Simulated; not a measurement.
# Ge2CeAg2, r2SCAN +U: a self-consistent calculation at fixed positions

Program: an electronic-structure code (development build), plane waves with its own PAW datasets. The cell is a slab in vacuum. It was generated, and needn't be a real material.

## Input

Lengths are in Å, energies in eV and positions fractional. Keys for the starting density, mixing and convergence are left out.

```yaml
crystal:
  lattice:
    - [4.293627, 0.0, 0.0]
    - [0.203741, -4.206436, 0.0]
    - [0.0, 0.0, 15.769147]
  atoms:
    - { symbol: Ge, position: [0.82763, 0.19046, 0.283338] }
    - { symbol: Ge, position: [0.812951, 0.172464, 0.127255] }
    - { symbol: Ce, position: [0.338604, 0.679953, 0.211757] }
    - { symbol: Ag, position: [0.314505, 0.199325, 0.043511] }
    - { symbol: Ag, position: [0.842232, 0.670645, 0.038601] }
kpoints:
  mp_grid: { grid: [4, 4, 1], shift: [0.0, 0.5, 0.0] }
magnetization:
  spin_polarized: true
scf:
  occupations: { method: methfessel_paxton, width: 0.1249 }
hamiltonian:
  pseudopotentials: { kind: paw }
  xc: r2scan
  hubbard:
    projectors: all-electron-ortho-atomic
    sites: [{ species: Ce, l: f, u_eff: 4.78 }]
basis:
  ecutwfc: 500
```

## Result

- Free energy: -30402.8485 eV per cell, -6080.5697 eV per atom (its zero depends on the PAW datasets)
- Energy extrapolated to zero smearing: -30402.8487 eV per cell
- Valence electrons: 78
- k-points at the start of the run: 8
- Spin: collinear
- Total spin moment of the cell: about 1.2 μB

Electrons near each atom are the smooth valence density's integral over a sphere (radii in Å: Ge 1.40, Ce 1.40, Ag 1.40). The spheres may overlap, only waves up to 11 Å⁻¹ are summed, and the values aren't ionic charges. The spin moments are the program's own, from other spheres that don't overlap.

| Atom | Electrons | Spin moment, μB |
|---|---|---|
| Ge 1 | 12.86 | 0.00 |
| Ge 2 | 13.28 | -0.01 |
| Ce 3 | 9.24 | 1.02 |
| Ag 4 | 18.16 | 0.00 |
| Ag 5 | 18.13 | 0.00 |

Eigenvalues of the Hubbard occupation matrices (spin up; spin down):

- Ce 3 4f: 0.00 0.00 0.00 0.01 0.01 0.01 0.99; 0.00 0.00 0.00 0.00 0.01 0.01 0.01

Long-wave Fourier components of the smooth valence density, as its integral over the cell times exp(-iG·r), in electrons:

| h k l | d, Å | Re | Im |
|---|---|---|---|
| 0 0 1 | 15.769 | 45.6 | -44.1 |
| 0 0 2 | 7.885 | 9.51 | -30.0 |
| 0 0 3 | 5.256 | 16.1 | -15.1 |
| 1 0 0 | 4.289 | 8.39 | 13.4 |
| 0 1 0 | 4.206 | 4.00 | -15.5 |
| 1 0 1 | 4.138 | 14.2 | -2.50 |
| 1 0 -1 | 4.138 | -7.55 | 7.83 |
| 0 1 1 | 4.064 | -12.5 | -8.74 |
| 0 1 -1 | 4.064 | 11.8 | 0.36 |
| 0 0 4 | 3.942 | 15.3 | -27.7 |
| 1 0 2 | 3.767 | 2.65 | -6.39 |
| 1 0 -2 | 3.767 | -2.13 | -3.79 |
| 0 1 2 | 3.711 | -7.78 | 2.77 |
| 0 1 -2 | 3.711 | 0.35 | 5.48 |

This state isn't known to be the ground state. An open f shell has many self-consistent states, and a run often ends in a higher one.
